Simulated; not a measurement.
# YPd2Sn, LDA with spin-orbit coupling: a self-consistent calculation at fixed positions

Program: an electronic-structure code (development build), plane waves with its own PAW datasets. The cell matches entry 1523933 of the Crystallography Open Database, at 0.967 times its volume per atom.

## Input

Lengths are in Å, energies in eV and positions fractional. Keys for the starting density, mixing and convergence are left out.

```yaml
crystal:
  lattice:
    - [0.0, 3.32182, 3.32182]
    - [3.32182, 0.0, 3.32182]
    - [3.32182, 3.32182, 0.0]
  atoms:
    - { symbol: "Y", position: [0.5, 0.5, 0.5] }
    - { symbol: Pd, position: [0.25, 0.25, 0.25] }
    - { symbol: Pd, position: [0.75, 0.75, 0.75] }
    - { symbol: Sn, position: [0.0, 0.0, 0.0] }
kpoints:
  mp_grid: { grid: [5, 5, 5], shift: [0.0, 0.0, 0.0] }
magnetization:
  noncollinear: true
  spin_orbit: true
scf:
  occupations: { method: fermi_dirac }
hamiltonian:
  pseudopotentials: { kind: paw_fr }
  xc: lda
basis:
  ecutwfc: 420
```

## Result

- Free energy: -23324.6232 eV per cell, -5831.1558 eV per atom (its zero depends on the PAW datasets)
- Energy extrapolated to zero smearing: -23324.5871 eV per cell
- Valence electrons: 61
- k-points at the start of the run: 10
- Spin: spinor wavefunctions, with every site's spin moment under 0.01 μB

Electrons near each atom are the smooth valence density's integral over a sphere (radii in Å: Y 1.40, Pd 1.40, Sn 1.40). The spheres may overlap, only waves up to 11 Å⁻¹ are summed, and the values aren't ionic charges.

| Atom | Electrons |
|---|---|
| Y 1 | 9.06 |
| Pd 2 | 17.40 |
| Pd 3 | 17.40 |
| Sn 4 | 12.40 |

Long-wave Fourier components of the smooth valence density, as its integral over the cell times exp(-iG·r), in electrons:

| h k l | d, Å | Re | Im |
|---|---|---|---|
| 1 1 1 | 3.836 | 3.07 | 0.00 |
| 0 0 1 | 3.836 | 3.07 | 0.00 |
| 0 1 0 | 3.836 | 3.07 | 0.00 |
| 1 0 0 | 3.836 | 3.07 | 0.00 |
| 0 1 1 | 3.322 | -10.4 | 0.00 |
| 1 0 1 | 3.322 | -10.4 | 0.00 |
| 1 1 0 | 3.322 | -10.4 | 0.00 |
| 1 1 2 | 2.349 | 28.4 | 0.00 |
| 1 -1 0 | 2.349 | 28.4 | 0.00 |
| 0 1 -1 | 2.349 | 28.4 | 0.00 |
| 1 0 -1 | 2.349 | 28.4 | 0.00 |
| 1 2 1 | 2.349 | 28.4 | 0.00 |
| 2 1 1 | 2.349 | 28.4 | 0.00 |
| 0 1 2 | 2.003 | 2.37 | 0.00 |

This state isn't known to be the ground state.
